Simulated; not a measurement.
# Mg3NF3, revPBE0: a self-consistent calculation at fixed positions

Program: an electronic-structure code (development build), plane waves with its own PAW datasets. The cell matches entry 1528307 of the Crystallography Open Database, at 1.044 times its volume per atom.

## Input

Lengths are in Å, energies in eV and positions fractional. Keys for the starting density, mixing and convergence are left out.

```yaml
crystal:
  lattice:
    - [4.276373, 0.0, 0.0]
    - [0.0, 4.276373, 0.0]
    - [0.0, 0.0, 4.276373]
  atoms:
    - { symbol: Mg, position: [0.0, 0.5, 0.5] }
    - { symbol: Mg, position: [0.5, 0.0, 0.5] }
    - { symbol: Mg, position: [0.5, 0.5, 0.0] }
    - { symbol: "N", position: [0.5, 0.5, 0.5] }
    - { symbol: F, position: [0.5, 0.0, 0.0] }
    - { symbol: F, position: [0.0, 0.5, 0.0] }
    - { symbol: F, position: [0.0, 0.0, 0.5] }
kpoints:
  mp_grid: { grid: [3, 3, 3], shift: [0, 0, 0] }
magnetization:
  spin_polarized: false
scf:
  occupations: { method: cold, width: 0.1587 }
hamiltonian:
  pseudopotentials: { kind: paw }
  xc: revpbe0
basis:
  ecutwfc: 420
```

## Result

The hybrid ran on the mesh above. Its free energy and density were then corrected to a 4×4×4 mesh, by adding the change that a revPBE run showed between the two meshes.

- Free energy: -8599.9396 eV per cell, -1228.5628 eV per atom (its zero depends on the PAW datasets)
- Valence electrons: 56
- k-points at the start of the run: 4
- Spin: not polarised

Electrons near each atom are the smooth valence density's integral over a sphere (radii in Å: Mg 1.40, N 1.02, F 0.96). The spheres may overlap, only waves up to 11 Å⁻¹ are summed, and the values aren't ionic charges.

| Atom | Electrons |
|---|---|
| Mg 1 | 9.44 |
| Mg 2 | 9.44 |
| Mg 3 | 9.44 |
| N 4 | 4.98 |
| F 5 | 6.80 |
| F 6 | 6.80 |
| F 7 | 6.80 |

Long-wave Fourier components of the smooth valence density, as its integral over the cell times exp(-iG·r), in electrons:

| h k l | d, Å | Re | Im |
|---|---|---|---|
| 0 0 1 | 4.276 | -6.31 | 0.00 |
| 0 1 0 | 4.276 | -6.31 | 0.00 |
| 1 0 0 | 4.276 | -6.31 | 0.00 |
| 0 1 1 | 3.024 | -8.91 | 0.00 |
| 0 1 -1 | 3.024 | -8.91 | 0.00 |
| 1 0 1 | 3.024 | -8.91 | 0.00 |
| 1 0 -1 | 3.024 | -8.91 | 0.00 |
| 1 1 0 | 3.024 | -8.91 | 0.00 |
| 1 -1 0 | 3.024 | -8.91 | 0.00 |
| 1 1 1 | 2.469 | 1.88 | 0.00 |
| 1 1 -1 | 2.469 | 1.88 | 0.00 |
| 1 -1 1 | 2.469 | 1.88 | 0.00 |
| 1 -1 -1 | 2.469 | 1.88 | 0.00 |
| 0 0 2 | 2.138 | 33.4 | 0.00 |

This state isn't known to be the ground state.
